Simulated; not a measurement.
# Pd2Tl4, PBEsol: a self-consistent calculation at fixed positions

Program: an electronic-structure code (development build), plane waves with its own PAW datasets. The cell is strained, with displaced atoms. It was generated, and needn't be a real material.

## Input

Lengths are in Å, energies in eV and positions fractional. Keys for the starting density, mixing and convergence are left out.

```yaml
crystal:
  lattice:
    - [-3.409719, 3.383463, 2.962758]
    - [3.306207, -3.466108, 2.938392]
    - [3.424196, 3.480585, -3.059263]
  atoms:
    - { symbol: Pd, position: [0.292699, 0.23368, 0.015761] }
    - { symbol: Pd, position: [0.794244, 0.749105, 0.051442] }
    - { symbol: Tl, position: [0.67228, 0.1845, 0.818702] }
    - { symbol: Tl, position: [0.201835, 0.418378, 0.530082] }
    - { symbol: Tl, position: [0.323692, 0.908277, 0.166411] }
    - { symbol: Tl, position: [0.812812, 0.71306, 0.561396] }
kpoints:
  mp_grid: { grid: [4, 4, 4], shift: [0.5, 0.0, 0.5] }
magnetization:
  spin_polarized: false
scf:
  occupations: { method: gaussian, width: 0.2263 }
  lower_state_search: "off"
hamiltonian:
  pseudopotentials: { kind: paw }
  xc: pbesol
basis:
  ecutwfc: 420
```

## Result

- Free energy: -58995.1980 eV per cell, -9832.5330 eV per atom (its zero depends on the PAW datasets)
- Energy extrapolated to zero smearing: -58995.1633 eV per cell
- Valence electrons: 88
- k-points at the start of the run: 32
- Spin: not polarised

Electrons near each atom are the smooth valence density's integral over a sphere (radii in Å: Pd 1.40, Tl 1.40). The spheres may overlap, only waves up to 11 Å⁻¹ are summed, and the values aren't ionic charges.

| Atom | Electrons |
|---|---|
| Pd 1 | 17.50 |
| Pd 2 | 17.33 |
| Tl 3 | 11.32 |
| Tl 4 | 11.26 |
| Tl 5 | 11.56 |
| Tl 6 | 11.36 |

Long-wave Fourier components of the smooth valence density, as its integral over the cell times exp(-iG·r), in electrons:

| h k l | d, Å | Re | Im |
|---|---|---|---|
| 0 0 1 | 4.812 | 19.5 | -0.29 |
| 1 -1 0 | 4.795 | 20.2 | -11.6 |
| 0 1 -1 | 4.535 | 4.19 | 0.28 |
| 1 0 -1 | 4.514 | 3.29 | -1.31 |
| 1 0 0 | 4.412 | -2.04 | -0.42 |
| 0 1 0 | 4.359 | 2.70 | 1.13 |
| 1 -1 1 | 3.431 | 5.21 | -17.3 |
| 1 -1 -1 | 3.364 | 13.5 | -9.83 |
| 1 1 -1 | 2.948 | 2.05 | -6.27 |
| 0 1 -2 | 2.763 | -24.1 | 1.46 |
| 1 0 -2 | 2.741 | 9.29 | -0.74 |
| 1 -2 1 | 2.720 | 12.0 | 7.14 |
| 2 -1 -1 | 2.707 | -21.2 | -7.80 |
| 2 -1 0 | 2.701 | 13.4 | 5.12 |

This state isn't known to be the ground state.
